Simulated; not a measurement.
# In3As4Ca2, a composed functional: a self-consistent calculation at fixed positions

Program: an electronic-structure code (development build), plane waves with its own PAW datasets. The cell is a crystal's, with a point defect. It was generated, and needn't be a real material.

## Input

Lengths are in Å, energies in eV and positions fractional. Keys for the starting density, mixing and convergence are left out.

```yaml
crystal:
  lattice:
    - [4.246767, 0.014067, -0.030022]
    - [-2.111201, 3.668187, 0.09029]
    - [-0.128288, 0.371444, 18.002177]
  atoms:
    - { symbol: In, position: [0.334371, 0.681671, 0.176794] }
    - { symbol: In, position: [0.33677, 0.678478, 0.323304] }
    - { symbol: In, position: [0.687515, 0.334169, 0.830816] }
    - { symbol: As, position: [0.314195, 0.646316, 0.602253] }
    - { symbol: As, position: [0.675367, 0.329416, 0.101079] }
    - { symbol: As, position: [0.304321, 0.636341, 0.895937] }
    - { symbol: As, position: [0.640824, 0.316417, 0.395045] }
    - { symbol: Ca, position: [0.988159, 0.010674, 0.989958] }
    - { symbol: Ca, position: [0.996255, 0.002176, 0.498927] }
kpoints:
  mp_grid: { grid: [5, 5, 1], shift: [0.0, 0.5, 0.0] }
magnetization:
  spin_polarized: false
scf:
  occupations: { method: fermi_dirac }
  lower_state_search: "off"
hamiltonian:
  pseudopotentials: { kind: paw }
  xc: { exchange: pbe, correlation: lda }
basis:
  ecutwfc: 420
```

## Result

- Free energy: -40213.1745 eV per cell, -4468.1305 eV per atom (its zero depends on the PAW datasets)
- Energy extrapolated to zero smearing: -40213.0742 eV per cell
- Valence electrons: 119
- k-points at the start of the run: 13
- Spin: not polarised

Electrons near each atom are the smooth valence density's integral over a sphere (radii in Å: In 1.40, As 1.40, Ca 1.40). The spheres may overlap, only waves up to 11 Å⁻¹ are summed, and the values aren't ionic charges.

| Atom | Electrons |
|---|---|
| In 1 | 11.47 |
| In 2 | 11.50 |
| In 3 | 11.43 |
| As 4 | 13.72 |
| As 5 | 14.09 |
| As 6 | 14.21 |
| As 7 | 14.13 |
| Ca 8 | 8.44 |
| Ca 9 | 8.42 |

Long-wave Fourier components of the smooth valence density, as its integral over the cell times exp(-iG·r), in electrons:

| h k l | d, Å | Re | Im |
|---|---|---|---|
| 0 0 1 | 17.989 | 6.26 | -11.1 |
| 0 0 2 | 8.995 | 12.7 | 11.7 |
| 0 0 3 | 5.997 | -10.6 | 4.93 |
| 0 0 4 | 4.497 | -37.5 | -8.21 |
| 1 0 0 | 3.688 | -20.2 | -8.61 |
| 0 1 0 | 3.673 | -23.5 | 4.99 |
| 1 -1 0 | 3.665 | -25.2 | 8.96 |
| 0 1 1 | 3.628 | -5.33 | -3.52 |
| 1 0 1 | 3.618 | 4.03 | 13.2 |
| 1 -1 -1 | 3.615 | 0.74 | -7.06 |
| 1 0 -1 | 3.607 | -3.06 | -2.74 |
| 0 0 5 | 3.598 | 4.28 | 6.10 |
| 0 1 -1 | 3.570 | -1.19 | -4.77 |
| 1 -1 1 | 3.568 | -8.40 | 2.47 |

This state isn't known to be the ground state.
